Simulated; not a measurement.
# SrSnHGa, PBE: a self-consistent calculation at fixed positions

Program: an electronic-structure code (development build), plane waves with its own PAW datasets. The cell is strained, with displaced atoms. It was generated, and needn't be a real material.

## Input

Lengths are in Å, energies in eV and positions fractional. Keys for the starting density, mixing and convergence are left out.

```yaml
crystal:
  lattice:
    - [4.44308, -0.01894, -0.053784]
    - [-2.237943, 3.885069, 0.09229]
    - [-0.062282, 0.087446, 5.015466]
  atoms:
    - { symbol: Sr, position: [0.010208, 0.976509, 0.997389] }
    - { symbol: Sn, position: [0.33007, 0.664794, 0.465245] }
    - { symbol: H, position: [0.674455, 0.320645, 0.940663] }
    - { symbol: Ga, position: [0.654289, 0.332451, 0.606598] }
kpoints:
  mp_grid: { grid: [5, 5, 4], shift: [0.0, 0.5, 0.5] }
magnetization:
  spin_polarized: false
scf:
  occupations: { method: fermi_dirac }
  lower_state_search: "off"
hamiltonian:
  pseudopotentials: { kind: paw }
  xc: pbe
basis:
  ecutwfc: 420
```

## Result

- Free energy: -13369.0517 eV per cell, -3342.2629 eV per atom (its zero depends on the PAW datasets)
- Energy extrapolated to zero smearing: -13369.0510 eV per cell
- Valence electrons: 38
- k-points at the start of the run: 50
- Spin: not polarised

Electrons near each atom are the smooth valence density's integral over a sphere (radii in Å: Sr 1.40, Sn 1.40, H 0.66, Ga 1.40). The spheres may overlap, only waves up to 11 Å⁻¹ are summed, and the values aren't ionic charges.

| Atom | Electrons |
|---|---|
| Sr 1 | 8.05 |
| Sn 2 | 12.40 |
| H 3 | 0.68 |
| Ga 4 | 12.22 |

Long-wave Fourier components of the smooth valence density, as its integral over the cell times exp(-iG·r), in electrons:

| h k l | d, Å | Re | Im |
|---|---|---|---|
| 0 0 1 | 5.012 | -11.8 | 4.93 |
| 0 1 0 | 3.874 | -4.65 | -0.23 |
| 1 -1 0 | 3.867 | -4.26 | -2.57 |
| 1 0 0 | 3.841 | -5.07 | 0.11 |
| 1 -1 -1 | 3.120 | 4.63 | -0.48 |
| 0 1 1 | 3.117 | 19.1 | -2.60 |
| 1 0 -1 | 3.054 | 18.9 | 3.82 |
| 1 0 1 | 3.042 | 5.79 | -0.93 |
| 0 1 -1 | 3.016 | 5.20 | 1.32 |
| 1 -1 1 | 3.006 | 18.1 | -3.55 |
| 0 0 2 | 2.506 | 12.1 | -4.55 |
| 1 -2 0 | 2.240 | 16.8 | -0.67 |
| 1 1 0 | 2.225 | 16.9 | 1.08 |
| 2 -1 0 | 2.221 | 16.6 | 0.41 |

This state isn't known to be the ground state.
